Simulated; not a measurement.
# Rh3Zr3Ge3, a composed functional: a self-consistent calculation at fixed positions

Program: an electronic-structure code (development build), plane waves with its own PAW datasets. The cell is a known structure type with other elements put in, at an estimated volume. It was generated, and needn't be a real material.

## Input

Lengths are in Å, energies in eV and positions fractional. Keys for the starting density, mixing and convergence are left out.

```yaml
crystal:
  lattice:
    - [6.882277, 0.0, 0.0]
    - [-3.441138, 5.96023, 0.0]
    - [0.0, 0.0, 3.442079]
  atoms:
    - { symbol: Rh, position: [0.0, 0.0, 0.5] }
    - { symbol: Zr, position: [0.602, 0.0, 0.5] }
    - { symbol: Zr, position: [0.398, 0.398, 0.5] }
    - { symbol: Zr, position: [0.0, 0.602, 0.5] }
    - { symbol: Ge, position: [0.265, 0.0, 0.0] }
    - { symbol: Ge, position: [0.735, 0.735, 0.0] }
    - { symbol: Ge, position: [0.0, 0.265, 0.0] }
    - { symbol: Rh, position: [0.3333, 0.6667, 0.0] }
    - { symbol: Rh, position: [0.6667, 0.3333, 0.0] }
kpoints:
  mp_grid: { grid: [3, 3, 5], shift: [0.0, 0.0, 0.5] }
magnetization:
  spin_polarized: false
scf:
  occupations: { method: fermi_dirac }
  lower_state_search: "off"
hamiltonian:
  pseudopotentials: { kind: paw }
  xc: { exchange: b88, correlation: lyp }
basis:
  ecutwfc: 420
```

## Result

- Free energy: -44761.9023 eV per cell, -4973.5447 eV per atom (its zero depends on the PAW datasets)
- Energy extrapolated to zero smearing: -44761.8679 eV per cell
- Valence electrons: 129
- k-points at the start of the run: 12
- Spin: not polarised

Electrons near each atom are the smooth valence density's integral over a sphere (radii in Å: Rh 1.40, Zr 1.40, Ge 1.40). The spheres may overlap, only waves up to 11 Å⁻¹ are summed, and the values aren't ionic charges.

| Atom | Electrons |
|---|---|
| Rh 1 | 16.84 |
| Zr 2 | 10.21 |
| Zr 3 | 10.21 |
| Zr 4 | 10.21 |
| Ge 5 | 13.40 |
| Ge 6 | 13.40 |
| Ge 7 | 13.40 |
| Rh 8 | 16.82 |
| Rh 9 | 16.82 |

Long-wave Fourier components of the smooth valence density, as the integral over the cell of the density times exp(-iG·r), in electrons:

| h k l | d, Å | Re | Im |
|---|---|---|---|
| 0 1 0 | 5.960 | 4.25 | 0.00 |
| 1 0 0 | 5.960 | 4.25 | 0.00 |
| 1 -1 0 | 5.960 | 4.24 | 0.00 |
| 0 0 1 | 3.442 | 22.6 | 0.00 |
| 1 1 0 | 3.441 | 14.6 | -7.93 |
| 1 -2 0 | 3.441 | 14.6 | -7.93 |
| 2 -1 0 | 3.441 | 14.6 | 7.93 |
| 0 1 1 | 2.981 | -10.0 | 0.00 |
| 0 1 -1 | 2.981 | -10.0 | 0.00 |
| 1 0 1 | 2.981 | -10.0 | 0.00 |
| 1 0 -1 | 2.981 | -10.0 | 0.00 |
| 1 -1 1 | 2.981 | -10.1 | 0.00 |
| 1 -1 -1 | 2.981 | -10.1 | 0.00 |
| 0 2 0 | 2.980 | -0.15 | 0.00 |

This state isn't known to be the ground state.
